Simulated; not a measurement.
# FeNaF3, PBE: a self-consistent calculation at fixed positions

Program: an electronic-structure code (development build), plane waves with its own PAW datasets. The cell is a known structure type with other elements put in, at an estimated volume. It was generated, and needn't be a real material.

## Input

Lengths are in Å, energies in eV and positions fractional. Keys for the starting density, mixing and convergence are left out.

```yaml
crystal:
  lattice:
    - [3.812361, 0.0, 0.0]
    - [0.0, 3.812361, 0.0]
    - [0.0, 0.0, 3.812361]
  atoms:
    - { symbol: Fe, position: [0.0, 0.0, 0.0] }
    - { symbol: Na, position: [0.5, 0.5, 0.5] }
    - { symbol: F, position: [0.5, 0.0, 0.0] }
    - { symbol: F, position: [0.0, 0.5, 0.0] }
    - { symbol: F, position: [0.0, 0.0, 0.5] }
kpoints:
  mp_grid: { grid: [5, 5, 5], shift: [0.0, 0.0, 0.0] }
magnetization:
  spin_polarized: false
scf:
  occupations: { method: methfessel_paxton, width: 0.0654 }
  lower_state_search: "off"
hamiltonian:
  pseudopotentials: { kind: paw }
  xc: pbe
basis:
  ecutwfc: 420
```

## Result

- Free energy: -8392.9813 eV per cell, -1678.5963 eV per atom (its zero depends on the PAW datasets)
- Energy extrapolated to zero smearing: -8392.9800 eV per cell
- Valence electrons: 46
- k-points at the start of the run: 10
- Spin: not polarised

Electrons near each atom are the smooth valence density's integral over a sphere (radii in Å: Fe 1.40, Na 1.40, F 0.96). The spheres may overlap, only waves up to 11 Å⁻¹ are summed, and the values aren't ionic charges.

| Atom | Electrons |
|---|---|
| Fe 1 | 16.77 |
| Na 2 | 8.18 |
| F 3 | 6.77 |
| F 4 | 6.77 |
| F 5 | 6.77 |

Long-wave Fourier components of the smooth valence density, as the integral over the cell of the density times exp(-iG·r), in electrons:

| h k l | d, Å | Re | Im |
|---|---|---|---|
| 0 0 1 | 3.812 | 11.6 | 0.00 |
| 0 1 0 | 3.812 | 11.6 | 0.00 |
| 1 0 0 | 3.812 | 11.6 | 0.00 |
| 0 1 1 | 2.696 | 11.9 | 0.00 |
| 0 1 -1 | 2.696 | 11.9 | 0.00 |
| 1 0 1 | 2.696 | 11.9 | 0.00 |
| 1 0 -1 | 2.696 | 11.9 | 0.00 |
| 1 1 0 | 2.696 | 11.9 | 0.00 |
| 1 -1 0 | 2.696 | 11.9 | 0.00 |
| 1 1 1 | 2.201 | -9.59 | 0.00 |
| 1 1 -1 | 2.201 | -9.59 | 0.00 |
| 1 -1 1 | 2.201 | -9.59 | 0.00 |
| 1 -1 -1 | 2.201 | -9.59 | 0.00 |
| 0 0 2 | 1.906 | 24.5 | 0.00 |

This state isn't known to be the ground state. Spin polarisation was switched off, and a magnetic state may lie much lower.
